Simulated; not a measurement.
# BaCrC2O6, r2SCAN: a self-consistent calculation at fixed positions

Program: an electronic-structure code (development build), plane waves with its own PAW datasets. The cell is a known structure type with other elements put in, at an estimated volume. It was generated, and needn't be a real material.

## Input

Lengths are in Å, energies in eV and positions fractional. Keys for the starting density, mixing and convergence are left out.

```yaml
crystal:
  lattice:
    - [4.97467493, 0.0, 0.0]
    - [-2.48733797, 4.30819511, 0.0]
    - [0.0, -2.87212707, 5.53732242]
  atoms:
    - { symbol: Ba, position: [0.0, 0.0, 0.0] }
    - { symbol: Cr, position: [0.5, 0.0, 0.5] }
    - { symbol: C, position: [0.2392, 0.4784, 0.7176] }
    - { symbol: C, position: [0.7608, 0.5216, 0.2824] }
    - { symbol: O, position: [0.4056, 0.3542, 0.7248] }
    - { symbol: O, position: [0.3706, 0.7762, 0.7248] }
    - { symbol: O, position: [0.9486, 0.3192, 0.7248] }
    - { symbol: O, position: [0.6294, 0.6808, 0.2752] }
    - { symbol: O, position: [0.0514, 0.6458, 0.2752] }
    - { symbol: O, position: [0.5944, 0.2238, 0.2752] }
kpoints:
  mp_grid: { grid: [4, 5, 3], shift: [0.0, 0.5, 0.0] }
magnetization:
  spin_polarized: false
scf:
  occupations: { method: fermi_dirac }
  lower_state_search: "off"
hamiltonian:
  pseudopotentials: { kind: paw }
  xc: r2scan
basis:
  ecutwfc: 500
```

## Result

- Free energy: -13263.9029 eV per cell, -1326.3903 eV per atom (its zero depends on the PAW datasets)
- Energy extrapolated to zero smearing: -13263.7668 eV per cell
- Valence electrons: 68
- k-points at the start of the run: 31
- Spin: not polarised

Electrons near each atom are the smooth valence density's integral over a sphere (radii in Å: Ba 1.40, Cr 1.40, C 1.06, O 0.95). The spheres may overlap, only waves up to 11 Å⁻¹ are summed, and the values aren't ionic charges.

| Atom | Electrons |
|---|---|
| Ba 1 | 7.33 |
| Cr 2 | 13.71 |
| C 3 | 6.22 |
| C 4 | 6.22 |
| O 5 | 6.05 |
| O 6 | 6.05 |
| O 7 | 6.05 |
| O 8 | 6.05 |
| O 9 | 6.05 |
| O 10 | 6.05 |

Long-wave Fourier components of the smooth valence density, as its integral over the cell times exp(-iG·r), in electrons:

| h k l | d, Å | Re | Im |
|---|---|---|---|
| 0 0 1 | 5.537 | -11.8 | 0.00 |
| 0 1 -1 | 4.170 | -11.2 | 0.00 |
| 1 0 0 | 4.170 | -11.2 | 0.00 |
| 1 -1 0 | 4.170 | -11.2 | 0.00 |
| 0 1 0 | 3.824 | 1.89 | 0.00 |
| 1 0 -1 | 3.824 | 1.89 | 0.00 |
| 1 -1 1 | 3.824 | 1.89 | 0.00 |
| 0 1 -2 | 2.990 | 26.0 | 0.00 |
| 1 0 1 | 2.990 | 26.0 | 0.00 |
| 1 -1 -1 | 2.990 | 26.0 | 0.00 |
| 0 0 2 | 2.769 | -16.0 | 0.00 |
| 0 1 1 | 2.631 | 2.08 | 0.00 |
| 1 0 -2 | 2.631 | 2.08 | 0.00 |
| 1 -1 2 | 2.631 | 2.08 | 0.00 |

This state isn't known to be the ground state.
